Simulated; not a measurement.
# P8W4, LDA: a self-consistent calculation at fixed positions

Program: an electronic-structure code (development build), plane waves with its own PAW datasets. The cell is a slab in vacuum. It was generated, and needn't be a real material.

## Input

Lengths are in Å, energies in eV and positions fractional. Keys for the starting density, mixing and convergence are left out.

```yaml
crystal:
  lattice:
    - [3.067733, 0.0, 0.0]
    - [1.543586, 5.3818, 0.0]
    - [0.0, 0.0, 23.92945326]
  atoms:
    - { symbol: P, position: [0.45777, 0.118397, 0.31167242] }
    - { symbol: P, position: [0.49363, 0.123066, 0.51963039] }
    - { symbol: P, position: [0.541411, 0.823156, 0.41137824] }
    - { symbol: P, position: [0.598367, 0.832424, 0.61374055] }
    - { symbol: P, position: [0.305495, 0.385551, 0.37078231] }
    - { symbol: P, position: [0.363003, 0.335635, 0.57732152] }
    - { symbol: P, position: [0.761776, 0.566854, 0.47437536] }
    - { symbol: P, position: [0.740706, 0.547999, 0.68832758] }
    - { symbol: W, position: [0.105513, 0.800374, 0.32911302] }
    - { symbol: W, position: [0.143477, 0.756382, 0.53828116] }
    - { symbol: W, position: [0.939872, 0.15985, 0.42967769] }
    - { symbol: W, position: [0.914328, 0.121612, 0.64380642] }
kpoints:
  mp_grid: { grid: [6, 4, 1], shift: [0.5, 0.5, 0.0] }
magnetization:
  spin_polarized: false
scf:
  occupations: { method: fermi_dirac }
hamiltonian:
  pseudopotentials: { kind: paw }
  xc: lda
basis:
  ecutwfc: 420
efield:
  axis: 3
  dipole_correction: true
```

## Result

- Free energy: -46323.6775 eV per cell, -3860.3065 eV per atom (its zero depends on the PAW datasets)
- Energy extrapolated to zero smearing: -46323.5699 eV per cell
- Valence electrons: 96
- k-points at the start of the run: 12
- Spin: not polarised

Electrons near each atom are the smooth valence density's integral over a sphere (radii in Å: P 1.39, W 1.40). The spheres may overlap, only waves up to 11 Å⁻¹ are summed, and the values aren't ionic charges.

| Atom | Electrons |
|---|---|
| P 1 | 5.11 |
| P 2 | 5.48 |
| P 3 | 5.42 |
| P 4 | 5.47 |
| P 5 | 5.27 |
| P 6 | 5.52 |
| P 7 | 5.28 |
| P 8 | 4.24 |
| W 9 | 12.75 |
| W 10 | 12.99 |
| W 11 | 12.92 |
| W 12 | 12.76 |

Long-wave Fourier components of the smooth valence density, as its integral over the cell times exp(-iG·r), in electrons:

| h k l | d, Å | Re | Im |
|---|---|---|---|
| 0 0 1 | 23.930 | -70.2 | -4.74 |
| 0 0 2 | 11.965 | 17.3 | 3.09 |
| 0 0 3 | 7.976 | 17.1 | 2.73 |
| 0 0 4 | 5.982 | -15.5 | -5.09 |
| 0 1 0 | 5.382 | 15.4 | 3.11 |
| 0 1 1 | 5.251 | -5.37 | -4.40 |
| 0 1 -1 | 5.251 | -16.0 | 0.84 |
| 0 1 2 | 4.908 | -2.13 | 0.75 |
| 0 1 -2 | 4.908 | 2.91 | -0.45 |
| 0 0 5 | 4.786 | -2.23 | 1.29 |
| 0 1 3 | 4.461 | -0.96 | 0.38 |
| 0 1 -3 | 4.461 | 15.9 | -4.50 |
| 0 1 4 | 4.001 | 11.0 | 7.23 |
| 0 1 -4 | 4.001 | -26.9 | 7.29 |

This state isn't known to be the ground state.
